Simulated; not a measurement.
# YO6Ba2Nb, a composed functional: a self-consistent calculation at fixed positions

Program: an electronic-structure code (development build), plane waves with its own PAW datasets. The cell matches entry 1528502 of the Crystallography Open Database, at 1.010 times its volume per atom.

## Input

Lengths are in Å, energies in eV and positions fractional. Keys for the starting density, mixing and convergence are left out.

```yaml
crystal:
  lattice:
    - [0.0, 4.22947, 4.22947]
    - [4.22947, 0.0, 4.22947]
    - [4.22947, 4.22947, 0.0]
  atoms:
    - { symbol: "Y", position: [0.0, 0.0, 0.0] }
    - { symbol: O, position: [0.7335, 0.2665, 0.2665] }
    - { symbol: O, position: [0.2665, 0.7335, 0.2665] }
    - { symbol: O, position: [0.2665, 0.7335, 0.7335] }
    - { symbol: O, position: [0.7335, 0.2665, 0.7335] }
    - { symbol: O, position: [0.2665, 0.2665, 0.7335] }
    - { symbol: O, position: [0.7335, 0.7335, 0.2665] }
    - { symbol: Ba, position: [0.25, 0.25, 0.25] }
    - { symbol: Ba, position: [0.75, 0.75, 0.75] }
    - { symbol: Nb, position: [0.5, 0.5, 0.5] }
kpoints:
  mp_grid: { grid: [4, 4, 4], shift: [0.0, 0.0, 0.0] }
magnetization:
  spin_polarized: false
scf:
  occupations: { method: fermi_dirac }
  lower_state_search: "off"
hamiltonian:
  pseudopotentials: { kind: paw }
  xc: { exchange: pbe, correlation: lda }
basis:
  ecutwfc: 420
```

## Result

- Free energy: -23986.3288 eV per cell, -2398.6329 eV per atom (its zero depends on the PAW datasets)
- Energy extrapolated to zero smearing: -23986.3288 eV per cell
- Valence electrons: 80
- k-points at the start of the run: 8
- Spin: not polarised

Electrons near each atom are the smooth valence density's integral over a sphere (radii in Å: Y 1.40, O 0.95, Ba 1.40, Nb 1.40). The spheres may overlap, only waves up to 11 Å⁻¹ are summed, and the values aren't ionic charges.

| Atom | Electrons |
|---|---|
| Y 1 | 9.12 |
| O 2 | 5.77 |
| O 3 | 5.77 |
| O 4 | 5.77 |
| O 5 | 5.77 |
| O 6 | 5.77 |
| O 7 | 5.77 |
| Ba 8 | 7.37 |
| Ba 9 | 7.37 |
| Nb 10 | 12.14 |

Long-wave Fourier components of the smooth valence density, as its integral over the cell times exp(-iG·r), in electrons:

| h k l | d, Å | Re | Im |
|---|---|---|---|
| 0 0 1 | 4.884 | -5.18 | 0.00 |
| 0 1 0 | 4.884 | -5.18 | 0.00 |
| 1 0 0 | 4.884 | -5.18 | 0.00 |
| 1 1 1 | 4.884 | -5.18 | 0.00 |
| 0 1 1 | 4.229 | 15.9 | 0.00 |
| 1 0 1 | 4.229 | 15.9 | 0.00 |
| 1 1 0 | 4.229 | 15.9 | 0.00 |
| 0 1 -1 | 2.991 | 9.96 | 0.00 |
| 1 0 -1 | 2.991 | 9.96 | 0.00 |
| 1 1 2 | 2.991 | 9.96 | 0.00 |
| 1 2 1 | 2.991 | 9.96 | 0.00 |
| 1 -1 0 | 2.991 | 9.96 | 0.00 |
| 2 1 1 | 2.991 | 9.96 | 0.00 |
| 0 1 2 | 2.550 | -0.31 | 0.00 |

This state isn't known to be the ground state.
